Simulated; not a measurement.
# Sc2In2Ag3Rh, PBE: a self-consistent calculation at fixed positions

Program: an electronic-structure code (development build), plane waves with its own PAW datasets. The cell is a crystal's, with a point defect. It was generated, and needn't be a real material.

## Input

Lengths are in Å, energies in eV and positions fractional. Keys for the starting density, mixing and convergence are left out.

```yaml
crystal:
  lattice:
    - [-6.582757, 3.288199, 3.289008]
    - [3.290379, -0.000586, 3.287597]
    - [3.292961, 3.294531, -0.003168]
  atoms:
    - { symbol: Sc, position: [0.261002, 0.749444, 0.784948] }
    - { symbol: Sc, position: [0.733991, 0.21292, 0.253693] }
    - { symbol: In, position: [0.012034, 0.025713, 0.989297] }
    - { symbol: In, position: [0.481426, 0.459234, 0.516814] }
    - { symbol: Ag, position: [0.100645, 0.32572, 0.452151] }
    - { symbol: Ag, position: [0.660228, 0.882877, 0.822729] }
    - { symbol: Rh, position: [0.386743, 0.13405, 0.085893] }
    - { symbol: Ag, position: [0.884905, 0.684754, 0.629093] }
kpoints:
  mp_grid: { grid: [3, 5, 5], shift: [0.0, 0.0, 0.5] }
magnetization:
  spin_polarized: false
scf:
  occupations: { method: fermi_dirac }
  lower_state_search: "off"
hamiltonian:
  pseudopotentials: { kind: paw }
  xc: pbe
basis:
  ecutwfc: 420
```

## Result

- Free energy: -44643.2552 eV per cell, -5580.4069 eV per atom (its zero depends on the PAW datasets)
- Energy extrapolated to zero smearing: -44643.1855 eV per cell
- Valence electrons: 122
- k-points at the start of the run: 38
- Spin: not polarised

Electrons near each atom are the smooth valence density's integral over a sphere (radii in Å: Sc 1.40, In 1.40, Ag 1.40, Rh 1.40). The spheres may overlap, only waves up to 11 Å⁻¹ are summed, and the values aren't ionic charges.

| Atom | Electrons |
|---|---|
| Sc 1 | 9.62 |
| Sc 2 | 9.77 |
| In 3 | 11.78 |
| In 4 | 11.66 |
| Ag 5 | 18.35 |
| Ag 6 | 18.30 |
| Rh 7 | 16.36 |
| Ag 8 | 18.29 |

Long-wave Fourier components of the smooth valence density, as its integral over the cell times exp(-iG·r), in electrons:

| h k l | d, Å | Re | Im |
|---|---|---|---|
| 1 0 0 | 7.597 | 4.49 | 3.63 |
| 0 0 1 | 3.974 | -5.17 | 14.5 |
| 1 -1 -1 | 3.969 | -1.21 | -13.6 |
| 0 1 0 | 3.967 | 8.92 | -2.98 |
| 1 0 -1 | 3.804 | -2.75 | -3.89 |
| 1 -1 0 | 3.800 | 12.1 | 3.24 |
| 0 1 1 | 3.799 | -1.51 | 2.99 |
| 2 0 0 | 3.799 | 4.77 | 0.24 |
| 1 0 1 | 3.293 | -21.2 | 0.73 |
| 2 -1 -1 | 3.292 | -15.9 | 3.51 |
| 1 1 0 | 3.289 | -19.8 | 7.69 |
| 2 0 -1 | 3.021 | -7.66 | 8.72 |
| 2 -1 0 | 3.020 | 1.96 | 6.16 |
| 1 1 1 | 3.018 | 0.16 | -9.30 |

This state isn't known to be the ground state.
